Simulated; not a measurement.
# HgSr2, a composed functional: a self-consistent calculation at fixed positions

Program: an electronic-structure code (development build), plane waves with its own PAW datasets. The cell is a known structure type with other elements put in, then strained and with its atoms displaced. It was generated, and needn't be a real material.

## Input

Lengths are in Å, energies in eV and positions fractional. Keys for the starting density, mixing and convergence are left out.

```yaml
crystal:
  lattice:
    - [4.027325, -0.005209, 0.026434]
    - [-2.018173, 3.54023, 0.00248]
    - [-1.970244, 1.212612, 6.792737]
  atoms:
    - { symbol: Hg, position: [0.025489, 0.032441, 0.050214] }
    - { symbol: Sr, position: [0.233028, 0.69873, 0.802407] }
    - { symbol: Sr, position: [0.707259, 0.229604, 0.29997] }
kpoints:
  mp_grid: { grid: [5, 5, 3], shift: [0.5, 0.0, 0.5] }
magnetization:
  spin_polarized: false
scf:
  occupations: { method: fermi_dirac }
  lower_state_search: "off"
hamiltonian:
  pseudopotentials: { kind: paw }
  xc: { exchange: { b88: 0.15, rpbe: 0.85 }, correlation: lyp }
basis:
  ecutwfc: 420
```

## Result

- Free energy: -20918.4974 eV per cell, -6972.8325 eV per atom (its zero depends on the PAW datasets)
- Energy extrapolated to zero smearing: -20918.4468 eV per cell
- Valence electrons: 40
- k-points at the start of the run: 38
- Spin: not polarised

Electrons near each atom are the smooth valence density's integral over a sphere (radii in Å: Hg 1.40, Sr 1.40). The spheres may overlap, only waves up to 11 Å⁻¹ are summed, and the values aren't ionic charges.

| Atom | Electrons |
|---|---|
| Hg 1 | 18.92 |
| Sr 2 | 8.20 |
| Sr 3 | 8.18 |

Long-wave Fourier components of the smooth valence density, as its integral over the cell times exp(-iG·r), in electrons:

| h k l | d, Å | Re | Im |
|---|---|---|---|
| 0 0 1 | 6.800 | 17.4 | -5.68 |
| 0 1 0 | 3.480 | 12.7 | -3.12 |
| 1 0 0 | 3.455 | 12.9 | -2.42 |
| 1 -1 -1 | 3.449 | 14.7 | 5.40 |
| 0 0 2 | 3.400 | 2.63 | -1.76 |
| 0 1 1 | 3.352 | 1.49 | -5.76 |
| 1 -1 0 | 3.321 | 3.39 | 0.97 |
| 1 0 -1 | 3.291 | 4.35 | -2.91 |
| 1 0 1 | 2.905 | 19.5 | -6.76 |
| 0 1 -1 | 2.895 | 19.6 | 5.91 |
| 1 -1 -2 | 2.878 | 16.5 | 12.4 |
| 0 1 2 | 2.685 | 8.09 | -8.58 |
| 1 -1 1 | 2.667 | 9.36 | -2.47 |
| 1 0 -2 | 2.634 | 10.1 | 5.34 |

This state isn't known to be the ground state.
